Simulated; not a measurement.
# DyGa, r2SCAN: a self-consistent calculation at fixed positions

Program: an electronic-structure code (development build), plane waves with its own PAW datasets. The cell is a known structure type with other elements put in, then strained and with its atoms displaced. It was generated, and needn't be a real material.

## Input

Lengths are in Å, energies in eV and positions fractional. Keys for the starting density, mixing and convergence are left out.

```yaml
crystal:
  lattice:
    - [3.567125, 0.000372, 0.000159]
    - [0.000372, 3.564433, -0.000396]
    - [0.000159, -0.000396, 3.565721]
  atoms:
    - { symbol: Dy, position: [0.502734, 0.501011, 0.514179] }
    - { symbol: Ga, position: [0.027865, 0.004914, 0.985157] }
kpoints:
  mp_grid: { grid: [5, 5, 5], shift: [0.5, 0.5, 0.5] }
magnetization:
  spin_polarized: false
scf:
  occupations: { method: fermi_dirac }
  lower_state_search: standard
hamiltonian:
  pseudopotentials: { kind: paw }
  xc: r2scan
basis:
  ecutwfc: 500
```

## Result

- Free energy: -14405.0206 eV per cell, -7202.5103 eV per atom (its zero depends on the PAW datasets)
- Energy extrapolated to zero smearing: -14404.8641 eV per cell
- Valence electrons: 33
- k-points at the start of the run: 63
- Spin: not polarised

Electrons near each atom are the smooth valence density's integral over a sphere (radii in Å: Dy 1.40, Ga 1.40). The spheres may overlap, only waves up to 11 Å⁻¹ are summed, and the values aren't ionic charges.

| Atom | Electrons |
|---|---|
| Dy 1 | 17.93 |
| Ga 2 | 12.05 |

Long-wave Fourier components of the smooth valence density, as its integral over the cell times exp(-iG·r), in electrons:

| h k l | d, Å | Re | Im |
|---|---|---|---|
| 1 0 0 | 3.567 | -4.28 | -1.51 |
| 0 0 1 | 3.566 | -4.11 | 2.20 |
| 0 1 0 | 3.564 | -4.13 | -0.22 |
| 1 0 1 | 2.522 | 19.1 | -1.83 |
| 1 0 -1 | 2.522 | 18.8 | -1.39 |
| 1 1 0 | 2.522 | 19.0 | -1.94 |
| 0 1 -1 | 2.521 | 19.1 | -0.11 |
| 1 -1 0 | 2.521 | 19.1 | -1.30 |
| 0 1 1 | 2.521 | 19.1 | -0.54 |
| 1 1 -1 | 2.059 | -2.35 | -2.67 |
| 1 -1 1 | 2.059 | -2.01 | 0.55 |
| 1 1 1 | 2.059 | -2.04 | 0.23 |
| 1 -1 -1 | 2.058 | -2.22 | -2.36 |
| 2 0 0 | 1.784 | 13.4 | -2.42 |

This state isn't known to be the ground state.
